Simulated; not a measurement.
# O6Sr2CuTe, r2SCAN: a self-consistent calculation at fixed positions

Program: an electronic-structure code (development build), plane waves with its own PAW datasets. The cell is strained, with displaced atoms. It was generated, and needn't be a real material.

## Input

Lengths are in Å, energies in eV and positions fractional. Keys for the starting density, mixing and convergence are left out.

```yaml
crystal:
  lattice:
    - [0.026993, 5.656046, 0.005717]
    - [5.651871, 0.026993, -0.089167]
    - [2.908936, 2.837063, -4.23568]
  atoms:
    - { symbol: O, position: [0.151993, 0.262506, 0.047623] }
    - { symbol: O, position: [0.275937, 0.805274, 0.019438] }
    - { symbol: O, position: [0.792476, 0.75933, 0.976596] }
    - { symbol: O, position: [0.758574, 0.230944, 0.968802] }
    - { symbol: O, position: [0.282842, 0.257405, 0.472666] }
    - { symbol: O, position: [0.689552, 0.706289, 0.562585] }
    - { symbol: Sr, position: [0.743951, 0.265808, 0.488112] }
    - { symbol: Sr, position: [0.224031, 0.718384, 0.525265] }
    - { symbol: Cu, position: [0.018621, 0.01067, 0.975777] }
    - { symbol: Te, position: [0.509524, 0.470803, 0.029889] }
kpoints:
  mp_grid: { grid: [4, 4, 4], shift: [0.0, 0.5, 0.0] }
magnetization:
  spin_polarized: false
scf:
  occupations: { method: fermi_dirac }
  lower_state_search: "off"
hamiltonian:
  pseudopotentials: { kind: paw }
  xc: r2scan
basis:
  ecutwfc: 500
```

## Result

- Free energy: -24150.2337 eV per cell, -2415.0234 eV per atom (its zero depends on the PAW datasets)
- Energy extrapolated to zero smearing: -24150.1941 eV per cell
- Valence electrons: 91
- k-points at the start of the run: 32
- Spin: not polarised

Electrons near each atom are the smooth valence density's integral over a sphere (radii in Å: O 0.95, Sr 1.40, Cu 1.40, Te 1.40). The spheres may overlap, only waves up to 11 Å⁻¹ are summed, and the values aren't ionic charges.

| Atom | Electrons |
|---|---|
| O 1 | 5.63 |
| O 2 | 5.64 |
| O 3 | 5.69 |
| O 4 | 5.73 |
| O 5 | 5.78 |
| O 6 | 5.67 |
| Sr 7 | 8.00 |
| Sr 8 | 8.00 |
| Cu 9 | 19.25 |
| Te 10 | 14.61 |

Long-wave Fourier components of the smooth valence density, as the integral over the cell of the density times exp(-iG·r), in electrons:

| h k l | d, Å | Re | Im |
|---|---|---|---|
| 0 1 1 | 4.757 | 5.23 | 1.49 |
| 1 0 0 | 4.694 | 6.15 | -0.53 |
| 1 0 1 | 4.684 | 5.78 | 3.82 |
| 0 1 0 | 4.617 | 3.37 | -3.76 |
| 0 0 1 | 4.192 | 25.3 | 1.59 |
| 1 1 1 | 4.016 | 24.1 | -3.69 |
| 1 -1 0 | 3.978 | 23.6 | -2.18 |
| 1 1 2 | 2.932 | 21.2 | -0.40 |
| 1 -1 -1 | 2.921 | 21.8 | -0.74 |
| 1 1 0 | 2.870 | 23.6 | -4.48 |
| 1 -1 1 | 2.851 | 21.5 | 0.07 |
| 2 0 1 | 2.828 | 24.2 | -2.28 |
| 0 2 1 | 2.825 | 24.5 | 6.47 |
| 0 1 2 | 2.538 | 9.71 | 4.84 |

This state isn't known to be the ground state.
